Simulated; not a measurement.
# OTa, PBE: a self-consistent calculation at fixed positions

Program: an electronic-structure code (development build), plane waves with its own PAW datasets. The cell matches entry 1538733 of the Crystallography Open Database, at 0.999 times its volume per atom.

## Input

Lengths are in Å, energies in eV and positions fractional. Keys for the starting density, mixing and convergence are left out.

```yaml
crystal:
  lattice:
    - [0.0, 2.189314, 2.189314]
    - [2.189314, 0.0, 2.189314]
    - [2.189314, 2.189314, 0.0]
  atoms:
    - { symbol: O, position: [0.0, 0.0, 0.0] }
    - { symbol: Ta, position: [0.5, 0.5, 0.5] }
kpoints:
  mp_grid: { grid: [7, 7, 7], shift: [0.0, 0.0, 0.0] }
magnetization:
  spin_polarized: false
scf:
  occupations: { method: fermi_dirac }
  lower_state_search: "off"
hamiltonian:
  pseudopotentials: { kind: paw }
  xc: pbe
basis:
  ecutwfc: 420
```

## Result

- Free energy: -10498.7842 eV per cell, -5249.3921 eV per atom (its zero depends on the PAW datasets)
- Energy extrapolated to zero smearing: -10498.7526 eV per cell
- Valence electrons: 19
- k-points at the start of the run: 20
- Spin: not polarised

Electrons near each atom are the smooth valence density's integral over a sphere (radii in Å: O 0.95, Ta 1.40). The spheres may overlap, only waves up to 11 Å⁻¹ are summed, and the values aren't ionic charges.

| Atom | Electrons |
|---|---|
| O 1 | 5.85 |
| Ta 2 | 11.63 |

Long-wave Fourier components of the smooth valence density, as its integral over the cell times exp(-iG·r), in electrons:

| h k l | d, Å | Re | Im |
|---|---|---|---|
| 0 0 1 | 2.528 | -1.41 | 0.00 |
| 0 1 0 | 2.528 | -1.41 | 0.00 |
| 1 0 0 | 2.528 | -1.41 | 0.00 |
| 1 1 1 | 2.528 | -1.41 | 0.00 |
| 0 1 1 | 2.189 | 7.44 | 0.00 |
| 1 0 1 | 2.189 | 7.44 | 0.00 |
| 1 1 0 | 2.189 | 7.44 | 0.00 |
| 0 1 -1 | 1.548 | 3.74 | 0.00 |
| 1 0 -1 | 1.548 | 3.74 | 0.00 |
| 1 1 2 | 1.548 | 3.74 | 0.00 |
| 1 2 1 | 1.548 | 3.74 | 0.00 |
| 1 -1 0 | 1.548 | 3.74 | 0.00 |
| 2 1 1 | 1.548 | 3.74 | 0.00 |
| 0 1 2 | 1.320 | 0.50 | 0.00 |

This state isn't known to be the ground state.
